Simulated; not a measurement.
# Cu2O5C2H4, a composed functional +U: a self-consistent calculation at fixed positions

Program: an electronic-structure code (development build), plane waves with its own PAW datasets. The cell is a crystal's, with a point defect. It was generated, and needn't be a real material.

## Input

Lengths are in Å, energies in eV and positions fractional. Keys for the starting density, mixing and convergence are left out.

```yaml
crystal:
  lattice:
    - [3.302816, -0.000181, -0.003826]
    - [-0.00033, 6.015956, -0.004136]
    - [-1.5114, -0.004857, 7.196742]
  atoms:
    - { symbol: Cu, position: [0.500168, 0.500877, 0.500783] }
    - { symbol: Cu, position: [0.491492, 0.011548, 0.497974] }
    - { symbol: O, position: [0.095506, 0.748634, 0.431347] }
    - { symbol: O, position: [0.883159, 0.254093, 0.552416] }
    - { symbol: O, position: [0.424432, 0.447483, 0.231283] }
    - { symbol: O, position: [0.595186, 0.949291, 0.780572] }
    - { symbol: O, position: [0.41931, 0.061883, 0.221503] }
    - { symbol: C, position: [0.399778, 0.255536, 0.14674] }
    - { symbol: C, position: [0.583608, 0.751259, 0.841091] }
    - { symbol: H, position: [0.405811, 0.250407, 0.006862] }
    - { symbol: H, position: [0.612931, 0.755396, 0.005217] }
    - { symbol: H, position: [0.043074, 0.746593, 0.31327] }
    - { symbol: H, position: [0.946696, 0.248563, 0.683694] }
kpoints:
  mp_grid: { grid: [6, 3, 3], shift: [0.0, 0.0, 0.5] }
magnetization:
  spin_polarized: false
scf:
  occupations: { method: fermi_dirac }
  lower_state_search: "off"
hamiltonian:
  pseudopotentials: { kind: paw }
  xc: { exchange: { rpw86: 0.26, pbe: 0.74 }, correlation: lda }
  hubbard:
    projectors: all-electron-ortho-atomic
    sites: [{ species: Cu, l: d, u_eff: 2.5 }]
basis:
  ecutwfc: 420
```

## Result

- Free energy: -16786.2778 eV per cell, -1291.2521 eV per atom (its zero depends on the PAW datasets)
- Energy extrapolated to zero smearing: -16786.2203 eV per cell
- Valence electrons: 80
- k-points at the start of the run: 28
- Spin: not polarised

Electrons near each atom are the smooth valence density's integral over a sphere (radii in Å: Cu 1.40, O 0.95, C 1.06, H 0.66). The spheres may overlap, only waves up to 11 Å⁻¹ are summed, and the values aren't ionic charges.

| Atom | Electrons |
|---|---|
| Cu 1 | 18.66 |
| Cu 2 | 18.70 |
| O 3 | 5.95 |
| O 4 | 5.88 |
| O 5 | 5.90 |
| O 6 | 5.85 |
| O 7 | 5.92 |
| C 8 | 5.35 |
| C 9 | 4.35 |
| H 10 | 0.97 |
| H 11 | 0.75 |
| H 12 | 1.43 |
| H 13 | 1.13 |

Eigenvalues of the Hubbard occupation matrices (for one spin):

- Cu 1 3d: 0.82 0.98 0.99 0.99 1.00
- Cu 2 3d: 0.79 0.98 0.99 1.00 1.00

Long-wave Fourier components of the smooth valence density, as its integral over the cell times exp(-iG·r), in electrons:

| h k l | d, Å | Re | Im |
|---|---|---|---|
| 0 0 1 | 7.195 | -38.6 | -6.36 |
| 0 1 0 | 6.016 | 4.77 | -3.25 |
| 0 1 -1 | 4.618 | 6.40 | -3.90 |
| 0 1 1 | 4.612 | -3.51 | 5.68 |
| 0 0 2 | 3.598 | 23.4 | -0.36 |
| 1 0 0 | 3.232 | -38.6 | -2.18 |
| 1 0 -1 | 3.206 | 28.7 | -3.78 |
| 0 1 -2 | 3.089 | 8.99 | -2.10 |
| 0 1 2 | 3.086 | -16.4 | 1.39 |
| 0 2 0 | 3.008 | 23.7 | 0.10 |
| 1 -1 0 | 2.847 | -3.52 | -1.33 |
| 1 1 0 | 2.846 | -2.72 | 4.17 |
| 1 1 -1 | 2.829 | -15.8 | 2.73 |
| 1 -1 -1 | 2.829 | 18.7 | 5.89 |

This state isn't known to be the ground state.
